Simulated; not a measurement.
# O6Rb2Na4B2, PBE: a self-consistent calculation at fixed positions

Program: an electronic-structure code (development build), plane waves with its own PAW datasets. The cell is disordered. It was generated, and needn't be a real material.

## Input

Lengths are in Å, energies in eV and positions fractional. Keys for the starting density, mixing and convergence are left out.

```yaml
crystal:
  lattice:
    - [5.672166, -0.24606, 0.216362]
    - [0.979703, 6.438118, 0.483279]
    - [-0.081447, -0.351541, 5.943904]
  atoms:
    - { symbol: O, position: [0.292367, 0.221568, 0.782604] }
    - { symbol: O, position: [0.001988, 0.608342, 0.979777] }
    - { symbol: O, position: [0.851857, 0.596294, 0.253979] }
    - { symbol: O, position: [0.985758, 0.254528, 0.190917] }
    - { symbol: Rb, position: [0.285441, 0.660386, 0.317164] }
    - { symbol: Rb, position: [0.714555, 0.94381, 0.053736] }
    - { symbol: O, position: [0.732297, 0.339664, 0.625913] }
    - { symbol: O, position: [0.55794, 0.150001, 0.659623] }
    - { symbol: Na, position: [0.952142, 0.051973, 0.505112] }
    - { symbol: Na, position: [0.676568, 0.428179, 0.990836] }
    - { symbol: Na, position: [0.739084, 0.686408, 0.60769] }
    - { symbol: Na, position: [0.248365, 0.827344, 0.818223] }
    - { symbol: B, position: [0.245284, 0.121365, 0.059935] }
    - { symbol: B, position: [0.980665, 0.401302, 0.457433] }
kpoints:
  mp_grid: { grid: [3, 3, 3], shift: [0.5, 0.0, 0.5] }
magnetization:
  spin_polarized: false
scf:
  occupations: { method: fermi_dirac }
  lower_state_search: "off"
hamiltonian:
  pseudopotentials: { kind: paw }
  xc: pbe
basis:
  ecutwfc: 420
```

## Result

- Free energy: -16182.3787 eV per cell, -1155.8842 eV per atom (its zero depends on the PAW datasets)
- Energy extrapolated to zero smearing: -16182.2965 eV per cell
- Valence electrons: 96
- k-points at the start of the run: 14
- Spin: not polarised

Electrons near each atom are the smooth valence density's integral over a sphere (radii in Å: O 0.95, Rb 1.40, Na 1.40, B 1.15). The spheres may overlap, only waves up to 11 Å⁻¹ are summed, and the values aren't ionic charges.

| Atom | Electrons |
|---|---|
| O 1 | 5.44 |
| O 2 | 5.45 |
| O 3 | 5.54 |
| O 4 | 5.56 |
| Rb 5 | 7.56 |
| Rb 6 | 7.59 |
| O 7 | 5.56 |
| O 8 | 5.43 |
| Na 9 | 8.48 |
| Na 10 | 8.48 |
| Na 11 | 8.51 |
| Na 12 | 8.44 |
| B 13 | 2.45 |
| B 14 | 2.49 |

Long-wave Fourier components of the smooth valence density, as its integral over the cell times exp(-iG·r), in electrons:

| h k l | d, Å | Re | Im |
|---|---|---|---|
| 0 1 0 | 6.490 | -4.27 | 0.26 |
| 0 0 1 | 5.952 | 2.57 | 6.80 |
| 1 0 0 | 5.645 | 10.4 | 14.5 |
| 1 1 0 | 4.511 | 2.11 | -7.82 |
| 0 1 1 | 4.410 | -0.06 | 9.37 |
| 0 1 -1 | 4.364 | -7.91 | -5.29 |
| 1 0 1 | 4.149 | -0.56 | -16.4 |
| 1 -1 0 | 4.046 | -5.83 | -11.3 |
| 1 0 -1 | 4.045 | -4.54 | 7.43 |
| 1 1 1 | 3.645 | -7.33 | 1.33 |
| 1 1 -1 | 3.548 | -3.05 | -0.06 |
| 1 -1 1 | 3.364 | 7.58 | -7.52 |
| 1 -1 -1 | 3.328 | -22.8 | -7.26 |
| 0 2 0 | 3.245 | -6.27 | -9.67 |

This state isn't known to be the ground state.
